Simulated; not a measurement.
# CaAuBi, RPBE: a self-consistent calculation at fixed positions

Program: an electronic-structure code (development build), plane waves with its own PAW datasets. The cell matches entry 1510599 of the Crystallography Open Database, at 0.992 times its volume per atom.

## Input

Lengths are in Å, energies in eV and positions fractional. Keys for the starting density, mixing and convergence are left out.

```yaml
crystal:
  lattice:
    - [0.0, 3.416814, 3.416814]
    - [3.416814, 0.0, 3.416814]
    - [3.416814, 3.416814, 0.0]
  atoms:
    - { symbol: Ca, position: [0.0, 0.0, 0.0] }
    - { symbol: Au, position: [0.25, 0.25, 0.25] }
    - { symbol: Bi, position: [0.5, 0.5, 0.5] }
kpoints:
  mp_grid: { grid: [5, 5, 5], shift: [0.0, 0.0, 0.0] }
magnetization:
  spin_polarized: false
scf:
  occupations: { method: fermi_dirac, width: 0.0753 }
  lower_state_search: "off"
hamiltonian:
  pseudopotentials: { kind: paw }
  xc: rpbe
basis:
  ecutwfc: 420
```

## Result

- Free energy: -27398.7925 eV per cell, -9132.9308 eV per atom (its zero depends on the PAW datasets)
- Energy extrapolated to zero smearing: -27398.7865 eV per cell
- Valence electrons: 44
- k-points at the start of the run: 10
- Spin: not polarised

Electrons near each atom are the smooth valence density's integral over a sphere (radii in Å: Ca 1.40, Au 1.40, Bi 1.40). The spheres may overlap, only waves up to 11 Å⁻¹ are summed, and the values aren't ionic charges.

| Atom | Electrons |
|---|---|
| Ca 1 | 8.50 |
| Au 2 | 17.93 |
| Bi 3 | 12.92 |

Long-wave Fourier components of the smooth valence density, as the integral over the cell of the density times exp(-iG·r), in electrons:

| h k l | d, Å | Re | Im |
|---|---|---|---|
| 0 0 1 | 3.945 | -3.29 | -14.3 |
| 0 1 0 | 3.945 | -3.29 | -14.3 |
| 1 0 0 | 3.945 | -3.29 | -14.3 |
| 1 1 1 | 3.945 | -3.29 | 14.3 |
| 0 1 1 | 3.417 | 2.19 | 0.00 |
| 1 0 1 | 3.417 | 2.19 | 0.00 |
| 1 1 0 | 3.417 | 2.19 | 0.00 |
| 0 1 -1 | 2.416 | 19.8 | 0.00 |
| 1 0 -1 | 2.416 | 19.8 | 0.00 |
| 1 1 2 | 2.416 | 19.8 | 0.00 |
| 1 -1 0 | 2.416 | 19.8 | 0.00 |
| 1 2 1 | 2.416 | 19.8 | 0.00 |
| 2 1 1 | 2.416 | 19.8 | 0.00 |
| 0 1 2 | 2.060 | -0.83 | 7.31 |

This state isn't known to be the ground state.
